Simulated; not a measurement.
# Yb3Pd3Tl3, PBE: a self-consistent calculation at fixed positions

Program: an electronic-structure code (development build), plane waves with its own PAW datasets. The cell is strained, with displaced atoms. It was generated, and needn't be a real material.

## Input

Lengths are in Å, energies in eV and positions fractional. Keys for the starting density, mixing and convergence are left out.

```yaml
crystal:
  lattice:
    - [3.649868, 6.853171, 0.163725]
    - [-3.758686, 6.915997, 0.135807]
    - [0.014102, 0.087352, 3.910996]
  atoms:
    - { symbol: Yb, position: [0.569299, 0.391861, 0.4988] }
    - { symbol: Yb, position: [0.382048, 0.010738, 0.468582] }
    - { symbol: Yb, position: [0.003165, 0.590246, 0.493938] }
    - { symbol: Pd, position: [0.016592, 0.018629, 0.482847] }
    - { symbol: Pd, position: [0.367075, 0.318455, 0.028536] }
    - { symbol: Pd, position: [0.671631, 0.661528, 0.911081] }
    - { symbol: Tl, position: [0.2398, 0.731415, 0.95581] }
    - { symbol: Tl, position: [0.743713, 0.015198, 0.991073] }
    - { symbol: Tl, position: [0.994565, 0.253664, 0.969574] }
kpoints:
  mp_grid: { grid: [3, 3, 5], shift: [0.0, 0.0, 0.0] }
magnetization:
  spin_polarized: false
scf:
  occupations: { method: fermi_dirac }
  lower_state_search: "off"
hamiltonian:
  pseudopotentials: { kind: paw }
  xc: pbe
basis:
  ecutwfc: 420
```

## Result

- Free energy: -96640.0468 eV per cell, -10737.7830 eV per atom (its zero depends on the PAW datasets)
- Energy extrapolated to zero smearing: -96639.8548 eV per cell
- Valence electrons: 165
- k-points at the start of the run: 23
- Spin: not polarised

Electrons near each atom are the smooth valence density's integral over a sphere (radii in Å: Yb 1.40, Pd 1.40, Tl 1.40). The spheres may overlap, only waves up to 11 Å⁻¹ are summed, and the values aren't ionic charges.

| Atom | Electrons |
|---|---|
| Yb 1 | 22.12 |
| Yb 2 | 22.06 |
| Yb 3 | 22.04 |
| Pd 4 | 17.50 |
| Pd 5 | 17.47 |
| Pd 6 | 17.26 |
| Tl 7 | 11.46 |
| Tl 8 | 11.47 |
| Tl 9 | 11.50 |

Long-wave Fourier components of the smooth valence density, as its integral over the cell times exp(-iG·r), in electrons:

| h k l | d, Å | Re | Im |
|---|---|---|---|
| 1 1 0 | 6.879 | -0.83 | 3.03 |
| 0 1 0 | 6.568 | -3.22 | -7.47 |
| 1 0 0 | 6.478 | -5.01 | -4.93 |
| 1 2 0 | 3.929 | 11.6 | -30.2 |
| 0 0 1 | 3.908 | -18.5 | 3.44 |
| 2 1 0 | 3.870 | 2.86 | 6.27 |
| 1 -1 0 | 3.704 | 9.49 | -26.8 |
| 1 1 1 | 3.464 | 2.82 | 4.76 |
| 2 2 0 | 3.439 | 14.2 | 9.06 |
| 1 0 1 | 3.388 | -15.7 | 7.25 |
| 0 1 1 | 3.380 | -14.2 | -5.51 |
| 0 1 -1 | 3.338 | 2.93 | 7.68 |
| 1 1 -1 | 3.335 | -10.3 | 1.77 |
| 1 0 -1 | 3.306 | 1.19 | 6.05 |

This state isn't known to be the ground state.
